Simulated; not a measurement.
# Er2Sn2Pd4, a composed functional: a self-consistent calculation at fixed positions

Program: an electronic-structure code (development build), plane waves with its own PAW datasets. The cell is strained, with displaced atoms. It was generated, and needn't be a real material.

## Input

Lengths are in Å, energies in eV and positions fractional. Keys for the starting density, mixing and convergence are left out.

```yaml
crystal:
  lattice:
    - [-3.442846, 6.858279, 3.485781]
    - [3.351007, -0.024785, 3.443512]
    - [3.35212, 3.396725, -0.025897]
  atoms:
    - { symbol: Er, position: [0.982993, 0.019491, 0.98687] }
    - { symbol: Er, position: [0.508883, 0.513595, 0.008282] }
    - { symbol: Sn, position: [0.245963, 0.77072, 0.485102] }
    - { symbol: Sn, position: [0.756585, 0.244302, 0.485959] }
    - { symbol: Pd, position: [0.127342, 0.360882, 0.260807] }
    - { symbol: Pd, position: [0.62767, 0.882049, 0.238352] }
    - { symbol: Pd, position: [0.375873, 0.14266, 0.73103] }
    - { symbol: Pd, position: [0.893666, 0.595693, 0.770849] }
kpoints:
  mp_grid: { grid: [3, 4, 5], shift: [0.5, 0.0, 0.5] }
magnetization:
  spin_polarized: false
scf:
  occupations: { method: fermi_dirac, width: 0.0254 }
  lower_state_search: "off"
hamiltonian:
  pseudopotentials: { kind: paw }
  xc: { exchange: slater, correlation: pbe }
basis:
  ecutwfc: 420
```

## Result

- Free energy: -62387.7981 eV per cell, -7798.4748 eV per atom (its zero depends on the PAW datasets)
- Energy extrapolated to zero smearing: -62387.6970 eV per cell
- Valence electrons: 144
- k-points at the start of the run: 31
- Spin: not polarised

Electrons near each atom are the smooth valence density's integral over a sphere (radii in Å: Er 1.40, Sn 1.40, Pd 1.40). The spheres may overlap, only waves up to 11 Å⁻¹ are summed, and the values aren't ionic charges.

| Atom | Electrons |
|---|---|
| Er 1 | 20.11 |
| Er 2 | 20.04 |
| Sn 3 | 12.20 |
| Sn 4 | 12.23 |
| Pd 5 | 17.19 |
| Pd 6 | 17.22 |
| Pd 7 | 17.16 |
| Pd 8 | 17.27 |

Long-wave Fourier components of the smooth valence density, as the integral over the cell of the density times exp(-iG·r), in electrons:

| h k l | d, Å | Re | Im |
|---|---|---|---|
| 1 0 0 | 7.965 | 2.04 | 1.93 |
| 0 1 0 | 4.156 | 0.16 | -5.12 |
| 1 0 1 | 4.115 | 1.55 | 9.81 |
| 0 1 1 | 4.054 | -0.92 | 1.25 |
| 2 0 0 | 3.982 | 16.0 | 1.67 |
| 0 0 1 | 3.951 | 14.1 | -1.44 |
| 1 -1 0 | 3.950 | 12.0 | 4.21 |
| 1 1 1 | 3.911 | 12.4 | -2.78 |
| 1 1 0 | 3.467 | -1.73 | -3.02 |
| 2 0 1 | 3.419 | -1.65 | 7.32 |
| 1 -1 -1 | 3.374 | -1.80 | 6.01 |
| 1 0 -1 | 3.153 | -0.47 | 2.85 |
| 2 1 1 | 3.140 | -1.16 | 4.87 |
| 2 -1 0 | 3.134 | -7.32 | 0.48 |

This state isn't known to be the ground state. Spin polarisation was switched off, and a magnetic state may lie much lower.
